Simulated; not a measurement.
# Sb4As2S3, PBE0: a self-consistent calculation at fixed positions

Program: an electronic-structure code (development build), plane waves with its own PAW datasets. The cell is a crystal's, with a point defect. It was generated, and needn't be a real material.

## Input

Lengths are in Å, energies in eV and positions fractional. Keys for the starting density, mixing and convergence are left out.

```yaml
crystal:
  lattice:
    - [0.010648, 3.957805, 0.005233]
    - [5.513036, -1.964446, -0.067119]
    - [0.092471, 1.963842, -11.309785]
  atoms:
    - { symbol: Sb, position: [0.931455, 0.73649, 0.818117] }
    - { symbol: Sb, position: [0.044671, 0.258407, 0.178002] }
    - { symbol: Sb, position: [0.831447, 0.228113, 0.604921] }
    - { symbol: Sb, position: [0.164638, 0.776565, 0.402467] }
    - { symbol: As, position: [0.389406, 0.779267, 0.985189] }
    - { symbol: As, position: [0.592648, 0.214587, 0.017353] }
    - { symbol: S, position: [0.198883, 0.190749, 0.762648] }
    - { symbol: S, position: [0.79472, 0.795938, 0.248967] }
    - { symbol: S, position: [0.604485, 0.791988, 0.586824] }
kpoints:
  mp_grid: { grid: [4, 2, 1], shift: [0, 0, 0] }
magnetization:
  spin_polarized: false
scf:
  occupations: { method: methfessel_paxton, width: 0.2716 }
hamiltonian:
  pseudopotentials: { kind: paw }
  xc: pbe0
basis:
  ecutwfc: 420
```

## Result

The hybrid ran on the mesh above. Its free energy and density were then corrected to a 5×3×2 mesh, by adding the change that a PBE run showed between the two meshes.

- Free energy: -38373.9315 eV per cell, -4263.7702 eV per atom (its zero depends on the PAW datasets)
- Valence electrons: 108
- k-points at the start of the run: 6
- Spin: not polarised

Electrons near each atom are the smooth valence density's integral over a sphere (radii in Å: Sb 1.40, As 1.40, S 1.32). The spheres may overlap, only waves up to 11 Å⁻¹ are summed, and the values aren't ionic charges.

| Atom | Electrons |
|---|---|
| Sb 1 | 12.93 |
| Sb 2 | 12.93 |
| Sb 3 | 12.89 |
| Sb 4 | 12.91 |
| As 5 | 13.95 |
| As 6 | 13.99 |
| S 7 | 5.26 |
| S 8 | 5.28 |
| S 9 | 5.31 |

Long-wave Fourier components of the smooth valence density, as its integral over the cell times exp(-iG·r), in electrons:

| h k l | d, Å | Re | Im |
|---|---|---|---|
| 0 0 1 | 11.311 | 13.7 | 3.32 |
| 0 0 2 | 5.655 | 9.97 | -4.57 |
| 0 1 0 | 5.518 | 11.6 | 4.88 |
| 0 1 1 | 4.997 | -3.38 | -4.16 |
| 0 1 -1 | 4.921 | 4.52 | -4.81 |
| 0 1 2 | 3.988 | -32.6 | 1.41 |
| 0 1 -2 | 3.912 | 41.5 | 2.99 |
| 0 0 3 | 3.770 | 7.85 | 1.82 |
| 1 0 1 | 3.684 | -25.7 | -3.73 |
| 1 0 0 | 3.680 | 10.5 | 2.62 |
| 1 -1 0 | 3.675 | -18.7 | 2.26 |
| 1 -1 1 | 3.664 | 4.81 | -1.09 |
| 1 0 2 | 3.350 | -12.9 | 0.20 |
| 1 -1 -1 | 3.348 | -9.05 | -3.34 |

This state isn't known to be the ground state.
